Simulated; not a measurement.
# Ce2Si2I2, a composed functional +U: a self-consistent calculation at fixed positions

Program: an electronic-structure code (development build), plane waves with its own PAW datasets. The cell is a crystal's, with a point defect. It was generated, and needn't be a real material.

## Input

Lengths are in Å, energies in eV and positions fractional. Keys for the starting density, mixing and convergence are left out.

```yaml
crystal:
  lattice:
    - [4.790114, -0.048075, 0.031593]
    - [-0.048075, 4.676686, 0.022467]
    - [0.052741, 0.037507, 7.844886]
  symmetry: { detect: false, time_reversal: true }
  atoms:
    - { symbol: Ce, position: [0.247389, 0.278043, 0.713528] }
    - { symbol: Ce, position: [0.788824, 0.784832, 0.306335] }
    - { symbol: Si, position: [0.21688, 0.231025, 0.17826] }
    - { symbol: I, position: [0.812615, 0.736188, 0.824111] }
    - { symbol: Si, position: [0.752449, 0.240163, 0.010942] }
    - { symbol: I, position: [0.241116, 0.778927, 0.964121] }
kpoints:
  mp_grid: { grid: [4, 4, 3], shift: [0.0, 0.0, 0.5] }
magnetization:
  spin_polarized: false
scf:
  occupations: { method: methfessel_paxton, width: 0.1466 }
hamiltonian:
  pseudopotentials: { kind: paw }
  xc:
    exchange: { pbe: { weight: 1.0, kappa: 0.877, mu: 0.1804 } }
    correlation: pbe
  hubbard:
    projectors: all-electron-ortho-atomic
    sites: [{ species: Ce, l: f, u: 4.21, j: 0.61 }]
basis:
  ecutwfc: 420
```

## Result

- Free energy: -29277.5499 eV per cell, -4879.5916 eV per atom (its zero depends on the PAW datasets)
- Energy extrapolated to zero smearing: -29277.5468 eV per cell
- Valence electrons: 66
- k-points at the start of the run: 26
- Spin: not polarised

Electrons near each atom are the smooth valence density's integral over a sphere (radii in Å: Ce 1.40, Si 1.40, I 1.40). The spheres may overlap, only waves up to 11 Å⁻¹ are summed, and the values aren't ionic charges.

| Atom | Electrons |
|---|---|
| Ce 1 | 9.32 |
| Ce 2 | 9.20 |
| Si 3 | 3.08 |
| I 4 | 15.44 |
| Si 5 | 3.23 |
| I 6 | 15.51 |

Eigenvalues of the Hubbard occupation matrices (for one spin):

- Ce 1 4f: 0.00 0.01 0.01 0.01 0.02 0.03 0.45
- Ce 2 4f: 0.00 0.00 0.01 0.01 0.01 0.02 0.48

Long-wave Fourier components of the smooth valence density, as the integral over the cell of the density times exp(-iG·r), in electrons:

| h k l | d, Å | Re | Im |
|---|---|---|---|
| 0 0 1 | 7.844 | 21.1 | 14.4 |
| 1 0 0 | 4.789 | 8.55 | -1.25 |
| 0 1 0 | 4.676 | 2.01 | 21.4 |
| 1 0 1 | 4.112 | 6.16 | -3.95 |
| 1 0 -1 | 4.063 | -1.28 | -9.09 |
| 0 1 1 | 4.034 | -1.35 | 10.5 |
| 0 1 -1 | 3.999 | 4.77 | 17.0 |
| 0 0 2 | 3.922 | -6.57 | 14.7 |
| 1 -1 0 | 3.380 | 9.71 | -6.48 |
| 1 1 0 | 3.312 | -9.27 | 4.71 |
| 1 -1 1 | 3.107 | -5.07 | 0.54 |
| 1 -1 -1 | 3.102 | -12.9 | -9.57 |
| 1 1 1 | 3.069 | 7.08 | -7.01 |
| 1 0 2 | 3.055 | -11.5 | -8.37 |

This state isn't known to be the ground state. Spin polarisation was switched off, and a magnetic state may lie much lower.
